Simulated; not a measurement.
# Zr4As4, a composed functional: a self-consistent calculation at fixed positions

Program: an electronic-structure code (development build), plane waves with its own PAW datasets. The cell is strained, with displaced atoms. It was generated, and needn't be a real material.

## Input

Lengths are in Å, energies in eV and positions fractional. Keys for the starting density, mixing and convergence are left out.

```yaml
crystal:
  lattice:
    - [1.89781, 3.139046, 0.027277]
    - [-1.933315, 3.159545, 0.020581]
    - [0.02265, 0.093461, 13.385945]
  atoms:
    - { symbol: Zr, position: [0.360035, 0.332104, 0.127933] }
    - { symbol: Zr, position: [0.663922, 0.67718, 0.611467] }
    - { symbol: Zr, position: [0.30791, 0.327439, 0.392935] }
    - { symbol: Zr, position: [0.678628, 0.662572, 0.878824] }
    - { symbol: As, position: [0.992858, 0.062182, 0.006108] }
    - { symbol: As, position: [0.005859, 0.994889, 0.502894] }
    - { symbol: As, position: [0.662664, 0.687539, 0.248714] }
    - { symbol: As, position: [0.333805, 0.302212, 0.742575] }
kpoints:
  mp_grid: { grid: [3, 3, 1], shift: [0, 0, 0] }
magnetization:
  spin_polarized: false
scf:
  occupations: { method: fermi_dirac }
hamiltonian:
  pseudopotentials: { kind: paw }
  xc: { exchange: pbe, correlation: pbe, exx: { coeff: 0.119 } }
basis:
  ecutwfc: 420
```

## Result

The hybrid ran on the mesh above. Its free energy and density were then corrected to a 6×6×2 mesh, by adding the change that a PBE run showed between the two meshes.

- Free energy: -36174.5028 eV per cell, -4521.8129 eV per atom (its zero depends on the PAW datasets)
- Valence electrons: 108
- k-points at the start of the run: 5
- Spin: not polarised

Electrons near each atom are the smooth valence density's integral over a sphere (radii in Å: Zr 1.40, As 1.40). The spheres may overlap, only waves up to 11 Å⁻¹ are summed, and the values aren't ionic charges.

| Atom | Electrons |
|---|---|
| Zr 1 | 10.10 |
| Zr 2 | 10.15 |
| Zr 3 | 10.08 |
| Zr 4 | 9.95 |
| As 5 | 14.45 |
| As 6 | 14.70 |
| As 7 | 14.32 |
| As 8 | 14.29 |

Long-wave Fourier components of the smooth valence density, as its integral over the cell times exp(-iG·r), in electrons:

| h k l | d, Å | Re | Im |
|---|---|---|---|
| 0 0 1 | 13.385 | -2.07 | -0.41 |
| 0 0 2 | 6.692 | 4.07 | -3.18 |
| 0 0 3 | 4.462 | -2.51 | -0.22 |
| 0 0 4 | 3.346 | 17.6 | 1.74 |
| 0 1 0 | 3.289 | 0.60 | -4.02 |
| 1 0 0 | 3.257 | -2.09 | 0.31 |
| 0 1 1 | 3.197 | 3.92 | -3.25 |
| 0 1 -1 | 3.191 | -5.48 | -4.19 |
| 1 0 1 | 3.172 | 3.18 | 2.87 |
| 1 0 -1 | 3.157 | -3.89 | 2.22 |
| 1 1 0 | 3.149 | -5.74 | -4.11 |
| 1 1 1 | 3.075 | -1.04 | -4.48 |
| 1 1 -1 | 3.055 | 3.95 | -2.05 |
| 0 1 2 | 2.957 | 24.3 | -4.15 |

This state isn't known to be the ground state.
